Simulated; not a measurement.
# RhN2, PBE0: a self-consistent calculation at fixed positions

Program: an electronic-structure code (development build), plane waves with its own PAW datasets. The cell is a known structure type with other elements put in, at an estimated volume. It was generated, and needn't be a real material.

## Input

Lengths are in Å, energies in eV and positions fractional. Keys for the starting density, mixing and convergence are left out.

```yaml
crystal:
  lattice:
    - [0.0, 2.455826, 2.455826]
    - [2.455826, 0.0, 2.455826]
    - [2.455826, 2.455826, 0.0]
  atoms:
    - { symbol: Rh, position: [0.0, 0.0, 0.0], spin: 0.7 }
    - { symbol: "N", position: [0.25, 0.25, 0.25] }
    - { symbol: "N", position: [0.75, 0.75, 0.75] }
  symmetry: { detect: false, time_reversal: true }
kpoints:
  mp_grid: { grid: [4, 4, 4], shift: [0, 0, 0] }
magnetization:
  spin_polarized: true
scf:
  occupations: { method: fermi_dirac }
hamiltonian:
  pseudopotentials: { kind: paw }
  xc: pbe0
basis:
  ecutwfc: 420
```

## Result

The hybrid ran on the mesh above. Its free energy and density were then corrected to a 6×6×6 mesh, by adding the change that a PBE run showed between the two meshes.

- Free energy: -7167.2960 eV per cell, -2389.0987 eV per atom (its zero depends on the PAW datasets)
- Valence electrons: 27
- k-points at the start of the run: 36
- Spin: collinear
- Total spin moment of the cell: about -0.1 μB

Electrons near each atom are the smooth valence density's integral over a sphere (radii in Å: Rh 1.40, N 1.02). The spheres may overlap, only waves up to 11 Å⁻¹ are summed, and the values aren't ionic charges. The spin moments are the program's own, from other spheres that don't overlap.

| Atom | Electrons | Spin moment, μB |
|---|---|---|
| Rh 1 | 16.69 | -0.02 |
| N 2 | 4.69 | -0.04 |
| N 3 | 4.69 | -0.04 |

Long-wave Fourier components of the smooth valence density, as its integral over the cell times exp(-iG·r), in electrons:

| h k l | d, Å | Re | Im |
|---|---|---|---|
| 0 0 1 | 2.836 | 10.0 | 0.00 |
| 0 1 0 | 2.836 | 10.0 | 0.00 |
| 1 0 0 | 2.836 | 10.0 | 0.00 |
| 1 1 1 | 2.836 | 10.0 | 0.00 |
| 0 1 1 | 2.456 | 3.31 | 0.00 |
| 1 0 1 | 2.456 | 3.31 | 0.00 |
| 1 1 0 | 2.456 | 3.31 | 0.00 |
| 0 1 -1 | 1.736 | 8.11 | 0.00 |
| 1 0 -1 | 1.736 | 8.13 | 0.00 |
| 1 1 2 | 1.736 | 8.13 | 0.00 |
| 1 2 1 | 1.736 | 8.13 | 0.00 |
| 1 -1 0 | 1.736 | 8.13 | 0.00 |
| 2 1 1 | 1.736 | 8.11 | 0.00 |
| 0 1 2 | 1.481 | 3.62 | 0.00 |

This state isn't known to be the ground state.
